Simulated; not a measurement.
# Sr3FeO, HSE06: a self-consistent calculation at fixed positions

Program: an electronic-structure code (development build), plane waves with its own PAW datasets. The cell is a known structure type with other elements put in, at an estimated volume. It was generated, and needn't be a real material.

## Input

Lengths are in Å, energies in eV and positions fractional. Keys for the starting density, mixing and convergence are left out.

```yaml
crystal:
  lattice:
    - [4.987702, 0.0, 0.0]
    - [0.0, 4.987702, 0.0]
    - [0.0, 0.0, 4.987702]
  atoms:
    - { symbol: Sr, position: [0.5, 0.0, 0.0], spin: 0.0 }
    - { symbol: Sr, position: [0.0, 0.5, 0.0], spin: 0.0 }
    - { symbol: Sr, position: [0.0, 0.0, 0.5], spin: 0.0 }
    - { symbol: Fe, position: [0.5, 0.5, 0.5], spin: 4.0 }
    - { symbol: O, position: [0.0, 0.0, 0.0], spin: 0.0 }
kpoints:
  mp_grid: { grid: [2, 2, 2], shift: [0, 0, 0] }
magnetization:
  spin_polarized: true
scf:
  occupations: { method: fermi_dirac }
hamiltonian:
  pseudopotentials: { kind: paw }
  xc: hse06
basis:
  ecutwfc: 420
```

## Result

The hybrid ran on the mesh above. Its free energy and density were then corrected to a 4×4×4 mesh, by adding the change that a PBE run showed between the two meshes.

- Free energy: -15687.8545 eV per cell, -3137.5709 eV per atom (its zero depends on the PAW datasets)
- Valence electrons: 52
- Spin: collinear
- Total spin moment of the cell: about 3.2 μB

Electrons near each atom are the smooth valence density's integral over a sphere (radii in Å: Sr 1.40, Fe 1.40, O 0.95). The spheres may overlap, only waves up to 11 Å⁻¹ are summed, and the values aren't ionic charges. The spin moments are the program's own, from other spheres that don't overlap.

| Atom | Electrons | Spin moment, μB |
|---|---|---|
| Sr 1 | 8.13 | 0.00 |
| Sr 2 | 8.13 | 0.00 |
| Sr 3 | 8.13 | 0.00 |
| Fe 4 | 15.06 | 3.17 |
| O 5 | 5.72 | 0.00 |

Long-wave Fourier components of the smooth valence density, as its integral over the cell times exp(-iG·r), in electrons:

| h k l | d, Å | Re | Im |
|---|---|---|---|
| 0 0 1 | 4.988 | -1.40 | 0.00 |
| 0 1 0 | 4.988 | -1.40 | 0.00 |
| 1 0 0 | 4.988 | -1.40 | 0.00 |
| 0 1 1 | 3.527 | 11.9 | 0.00 |
| 0 1 -1 | 3.527 | 11.9 | 0.00 |
| 1 0 1 | 3.527 | 11.9 | 0.00 |
| 1 0 -1 | 3.527 | 11.9 | 0.00 |
| 1 1 0 | 3.527 | 11.9 | 0.00 |
| 1 -1 0 | 3.527 | 11.9 | 0.00 |
| 1 1 1 | 2.880 | -19.7 | 0.00 |
| 1 1 -1 | 2.880 | -19.7 | 0.00 |
| 1 -1 1 | 2.880 | -19.7 | 0.00 |
| 1 -1 -1 | 2.880 | -19.7 | 0.00 |
| 0 0 2 | 2.494 | 25.0 | 0.00 |

This state isn't known to be the ground state. A hybrid can settle in a wrong state on a partly filled d or f shell, so these values are doubtful.
